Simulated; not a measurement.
# Mo4As8, r2SCAN: a self-consistent calculation at fixed positions

Program: an electronic-structure code (development build), plane waves with its own PAW datasets. The cell is a slab in vacuum. It was generated, and needn't be a real material.

## Input

Lengths are in Å, energies in eV and positions fractional. Keys for the starting density, mixing and convergence are left out.

```yaml
crystal:
  lattice:
    - [7.047811, 0.0, 0.0]
    - [-0.091737, -4.865585, 0.0]
    - [0.0, 0.0, 15.424893]
  atoms:
    - { symbol: Mo, position: [0.607192, 0.207522, 0.192024] }
    - { symbol: Mo, position: [0.484936, 0.9652, 0.375139] }
    - { symbol: Mo, position: [0.235224, 0.393128, 0.155501] }
    - { symbol: Mo, position: [0.095376, 0.153174, 0.354477] }
    - { symbol: As, position: [0.938853, 0.164157, 0.08074] }
    - { symbol: As, position: [0.824639, 0.915183, 0.291165] }
    - { symbol: As, position: [0.001511, 0.666034, 0.053365] }
    - { symbol: As, position: [0.831966, 0.45346, 0.238233] }
    - { symbol: As, position: [0.546053, 0.710731, 0.102956] }
    - { symbol: As, position: [0.433055, 0.523398, 0.295643] }
    - { symbol: As, position: [0.358409, 0.143651, 0.019446] }
    - { symbol: As, position: [0.292543, 0.939383, 0.218487] }
kpoints:
  mp_grid: { grid: [3, 4, 1], shift: [0.5, 0.0, 0.0] }
magnetization:
  spin_polarized: false
scf:
  occupations: { method: fermi_dirac }
  lower_state_search: "off"
hamiltonian:
  pseudopotentials: { kind: paw }
  xc: r2scan
basis:
  ecutwfc: 500
```

## Result

- Free energy: -58776.3111 eV per cell, -4898.0259 eV per atom (its zero depends on the PAW datasets)
- Energy extrapolated to zero smearing: -58776.1200 eV per cell
- Valence electrons: 176
- k-points at the start of the run: 7
- Spin: not polarised

Electrons near each atom are the smooth valence density's integral over a sphere (radii in Å: Mo 1.40, As 1.40). The spheres may overlap, only waves up to 11 Å⁻¹ are summed, and the values aren't ionic charges.

| Atom | Electrons |
|---|---|
| Mo 1 | 13.09 |
| Mo 2 | 12.39 |
| Mo 3 | 12.72 |
| Mo 4 | 12.38 |
| As 5 | 14.05 |
| As 6 | 14.33 |
| As 7 | 13.95 |
| As 8 | 14.62 |
| As 9 | 13.91 |
| As 10 | 14.26 |
| As 11 | 13.77 |
| As 12 | 14.32 |

Long-wave Fourier components of the smooth valence density, as its integral over the cell times exp(-iG·r), in electrons:

| h k l | d, Å | Re | Im |
|---|---|---|---|
| 0 0 1 | 15.425 | 43.8 | -125 |
| 0 0 2 | 7.712 | -32.4 | -25.5 |
| 1 0 0 | 7.047 | -9.15 | -9.17 |
| 1 0 1 | 6.409 | 5.91 | 4.35 |
| 1 0 -1 | 6.409 | 6.66 | -14.9 |
| 1 0 2 | 5.202 | 11.3 | -15.7 |
| 1 0 -2 | 5.202 | 10.0 | -6.07 |
| 0 0 3 | 5.142 | 21.1 | -8.71 |
| 0 1 0 | 4.866 | 14.0 | -12.1 |
| 0 1 1 | 4.640 | -14.9 | -10.6 |
| 0 1 -1 | 4.640 | -0.46 | 1.64 |
| 1 0 3 | 4.154 | -2.13 | -11.2 |
| 1 0 -3 | 4.154 | 15.3 | 4.36 |
| 0 1 2 | 4.115 | 3.35 | 17.5 |

This state isn't known to be the ground state.
